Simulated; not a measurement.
# Ni2Cs2Br6, r2SCAN: a self-consistent calculation at fixed positions

Program: an electronic-structure code (development build), plane waves with its own PAW datasets. The cell is a known structure type with other elements put in, then strained and with its atoms displaced. It was generated, and needn't be a real material.

## Input

Lengths are in Å, energies in eV and positions fractional. Keys for the starting density, mixing and convergence are left out.

```yaml
crystal:
  lattice:
    - [3.672672, 6.358008, -0.001137]
    - [-3.670216, 6.35659, 0.001572]
    - [-0.002314, 0.000214, 6.266153]
  atoms:
    - { symbol: Ni, position: [0.011456, 0.996584, 0.008301] }
    - { symbol: Ni, position: [0.989716, 0.011083, 0.481163] }
    - { symbol: Cs, position: [0.31751, 0.343075, 0.782272] }
    - { symbol: Cs, position: [0.661258, 0.67669, 0.243741] }
    - { symbol: Br, position: [0.156308, 0.697507, 0.245841] }
    - { symbol: Br, position: [0.302211, 0.83823, 0.744367] }
    - { symbol: Br, position: [0.163, 0.151357, 0.245886] }
    - { symbol: Br, position: [0.858194, 0.317346, 0.74304] }
    - { symbol: Br, position: [0.685619, 0.163732, 0.239892] }
    - { symbol: Br, position: [0.865011, 0.849355, 0.761625] }
kpoints:
  mp_grid: { grid: [3, 3, 3], shift: [0.0, 0.0, 0.0] }
magnetization:
  spin_polarized: false
scf:
  occupations: { method: tetrahedron }
  lower_state_search: "off"
hamiltonian:
  pseudopotentials: { kind: paw }
  xc: r2scan
basis:
  ecutwfc: 500
```

## Result

- Free energy: -39829.5675 eV per cell, -3982.9567 eV per atom (its zero depends on the PAW datasets)
- Valence electrons: 96
- k-points at the start of the run: 14
- Spin: not polarised

Electrons near each atom are the smooth valence density's integral over a sphere (radii in Å: Ni 1.38, Cs 1.40, Br 1.40). The spheres may overlap, only waves up to 11 Å⁻¹ are summed, and the values aren't ionic charges.

| Atom | Electrons |
|---|---|
| Ni 1 | 17.49 |
| Ni 2 | 17.40 |
| Cs 3 | 6.68 |
| Cs 4 | 6.68 |
| Br 5 | 6.17 |
| Br 6 | 6.15 |
| Br 7 | 6.15 |
| Br 8 | 6.13 |
| Br 9 | 6.14 |
| Br 10 | 6.16 |

Long-wave Fourier components of the smooth valence density, as the integral over the cell of the density times exp(-iG·r), in electrons:

| h k l | d, Å | Re | Im |
|---|---|---|---|
| 1 0 0 | 6.360 | 36.4 | -1.60 |
| 0 1 0 | 6.358 | 35.1 | -0.24 |
| 1 1 0 | 6.357 | 35.8 | -1.01 |
| 0 0 1 | 6.266 | 2.34 | -2.89 |
| 1 0 -1 | 4.465 | -3.12 | -1.93 |
| 0 1 1 | 4.464 | 1.76 | -2.71 |
| 1 1 1 | 4.463 | -3.01 | -1.43 |
| 1 1 -1 | 4.463 | 1.62 | 3.22 |
| 1 0 1 | 4.462 | 2.51 | -3.24 |
| 0 1 -1 | 4.461 | -2.08 | 4.32 |
| 1 -1 0 | 3.671 | 29.8 | 0.66 |
| 2 1 0 | 3.671 | 30.3 | -0.59 |
| 1 2 0 | 3.670 | 30.2 | -0.03 |
| 2 0 0 | 3.180 | 15.4 | -0.61 |

This state isn't known to be the ground state. Spin polarisation was switched off, and a magnetic state may lie much lower.
